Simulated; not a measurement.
# Cu4Sc4O8, PBE +U: a self-consistent calculation at fixed positions

Program: an electronic-structure code (development build), plane waves with its own PAW datasets. The cell matches entry 4000165 of the Crystallography Open Database, at 1.038 times its volume per atom.

## Input

Lengths are in Å, energies in eV and positions fractional. Keys for the starting density, mixing and convergence are left out.

```yaml
crystal:
  lattice:
    - [3.27245524, 0.0, 11.56270893]
    - [-1.63622762, 2.83402826, 0.0]
    - [3.27245524, 0.0, -11.56270893]
  atoms:
    - { symbol: Cu, position: [0.29165, 0.6667, 0.04165] }
    - { symbol: Cu, position: [0.79165, 0.6667, 0.54165] }
    - { symbol: Cu, position: [0.2083, 0.3333, 0.4583] }
    - { symbol: Cu, position: [0.7083, 0.3333, 0.9583] }
    - { symbol: Sc, position: [0.0, 0.0, 0.0] }
    - { symbol: Sc, position: [0.5, 0.0, 0.5] }
    - { symbol: Sc, position: [0.25, 0.0, 0.75] }
    - { symbol: Sc, position: [0.75, 0.0, 0.25] }
    - { symbol: O, position: [0.21153, 0.6667, 0.12177] }
    - { symbol: O, position: [0.71153, 0.6667, 0.62177] }
    - { symbol: O, position: [0.12818, 0.3333, 0.53842] }
    - { symbol: O, position: [0.62818, 0.3333, 0.03842] }
    - { symbol: O, position: [0.37177, 0.6667, 0.96153] }
    - { symbol: O, position: [0.87177, 0.6667, 0.46153] }
    - { symbol: O, position: [0.28847, 0.3334, 0.37823] }
    - { symbol: O, position: [0.78847, 0.3334, 0.87823] }
kpoints:
  mp_grid: { grid: [3, 6, 3], shift: [0.5, 0.5, 0.5] }
magnetization:
  spin_polarized: true
scf:
  occupations: { method: fermi_dirac }
hamiltonian:
  pseudopotentials: { kind: paw }
  xc: pbe
  hubbard:
    projectors: all-electron-ortho-atomic
    sites:
      - { species: Cu, l: d, u_eff: 5.24 }
      - { species: O, l: p, u_eff: 4.85 }
basis:
  ecutwfc: 420
```

## Result

- Free energy: -39584.3924 eV per cell, -2474.0245 eV per atom (its zero depends on the PAW datasets)
- Energy extrapolated to zero smearing: -39584.3924 eV per cell
- Valence electrons: 168
- k-points at the start of the run: 27
- Spin: collinear, with every site's spin moment under 0.01 μB

Electrons near each atom are the smooth valence density's integral over a sphere (radii in Å: Cu 1.40, Sc 1.40, O 0.95). The spheres may overlap, only waves up to 11 Å⁻¹ are summed, and the values aren't ionic charges.

| Atom | Electrons |
|---|---|
| Cu 1 | 18.90 |
| Cu 2 | 18.90 |
| Cu 3 | 18.90 |
| Cu 4 | 18.90 |
| Sc 5 | 9.72 |
| Sc 6 | 9.72 |
| Sc 7 | 9.73 |
| Sc 8 | 9.73 |
| O 9 | 5.80 |
| O 10 | 5.80 |
| O 11 | 5.80 |
| O 12 | 5.80 |
| O 13 | 5.80 |
| O 14 | 5.80 |
| O 15 | 5.80 |
| O 16 | 5.80 |

Long-wave Fourier components of the smooth valence density, as its integral over the cell times exp(-iG·r), in electrons:

| h k l | d, Å | Re | Im |
|---|---|---|---|
| 2 0 -2 | 5.781 | -14.4 | 0.00 |
| 4 0 -4 | 2.891 | 59.2 | 0.00 |
| 1 0 1 | 2.834 | -22.3 | -0.01 |
| 1 -1 1 | 2.834 | -22.4 | -0.01 |
| 0 1 0 | 2.834 | -22.3 | 0.00 |
| 0 0 2 | 2.753 | 64.3 | 0.02 |
| 0 1 -2 | 2.753 | -64.3 | 0.02 |
| 2 -1 0 | 2.753 | 64.3 | 0.02 |
| 2 0 0 | 2.753 | -64.3 | -0.02 |
| 1 -1 -1 | 2.753 | -64.3 | 0.00 |
| 1 1 -1 | 2.753 | 64.3 | 0.00 |
| 1 0 -3 | 2.545 | 41.4 | 0.00 |
| 1 1 -3 | 2.545 | 41.4 | -0.01 |
| 3 -1 -1 | 2.545 | 41.4 | 0.01 |

This state isn't known to be the ground state.
